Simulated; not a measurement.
# Sc4Ru4, PBE: a self-consistent calculation at fixed positions

Program: an electronic-structure code (development build), plane waves with its own PAW datasets. The cell is strained, with displaced atoms. It was generated, and needn't be a real material.

## Input

Lengths are in Å, energies in eV and positions fractional. Keys for the starting density, mixing and convergence are left out.

```yaml
crystal:
  lattice:
    - [3.221167, 3.154796, -3.058838]
    - [-3.082763, 3.038604, 3.08105]
    - [3.153885, 0.080308, 3.071864]
  atoms:
    - { symbol: Sc, position: [0.249666, 0.249308, 0.504473] }
    - { symbol: Sc, position: [0.764124, 0.767451, 0.493454] }
    - { symbol: Sc, position: [0.504652, 0.00408, 0.997337] }
    - { symbol: Sc, position: [0.007443, 0.494076, 0.000505] }
    - { symbol: Ru, position: [0.007777, 0.001118, 0.993084] }
    - { symbol: Ru, position: [0.506093, 0.503572, 0.993841] }
    - { symbol: Ru, position: [0.754125, 0.255211, 0.494901] }
    - { symbol: Ru, position: [0.244187, 0.741926, 0.496806] }
kpoints:
  mp_grid: { grid: [4, 4, 4], shift: [0.0, 0.5, 0.5] }
magnetization:
  spin_polarized: false
scf:
  occupations: { method: fermi_dirac }
  lower_state_search: "off"
hamiltonian:
  pseudopotentials: { kind: paw }
  xc: pbe
basis:
  ecutwfc: 420
```

## Result

- Free energy: -32061.3872 eV per cell, -4007.6734 eV per atom (its zero depends on the PAW datasets)
- Energy extrapolated to zero smearing: -32061.2821 eV per cell
- Valence electrons: 108
- k-points at the start of the run: 32
- Spin: not polarised

Electrons near each atom are the smooth valence density's integral over a sphere (radii in Å: Sc 1.40, Ru 1.40). The spheres may overlap, only waves up to 11 Å⁻¹ are summed, and the values aren't ionic charges.

| Atom | Electrons |
|---|---|
| Sc 1 | 10.13 |
| Sc 2 | 10.12 |
| Sc 3 | 10.09 |
| Sc 4 | 10.14 |
| Ru 5 | 15.40 |
| Ru 6 | 15.34 |
| Ru 7 | 15.37 |
| Ru 8 | 15.36 |

Long-wave Fourier components of the smooth valence density, as its integral over the cell times exp(-iG·r), in electrons:

| h k l | d, Å | Re | Im |
|---|---|---|---|
| 1 0 0 | 5.124 | 1.64 | -0.33 |
| 0 1 0 | 5.001 | -0.10 | -0.41 |
| 0 0 1 | 4.399 | 0.00 | 0.38 |
| 1 -1 0 | 4.397 | 0.02 | 0.26 |
| 1 0 1 | 3.414 | -0.71 | -0.34 |
| 0 1 1 | 3.327 | 0.44 | -0.05 |
| 0 1 -1 | 3.279 | -0.26 | -0.40 |
| 1 0 -1 | 3.266 | -1.89 | -0.08 |
| 1 -1 1 | 3.151 | 13.9 | 0.99 |
| 1 1 0 | 3.094 | 13.8 | 0.81 |
| 1 -1 -1 | 3.071 | 13.6 | -1.36 |
| 2 -1 0 | 2.676 | 0.04 | 0.23 |
| 1 -2 0 | 2.623 | 1.60 | -1.11 |
| 1 1 1 | 2.575 | -0.02 | -1.66 |

This state isn't known to be the ground state.
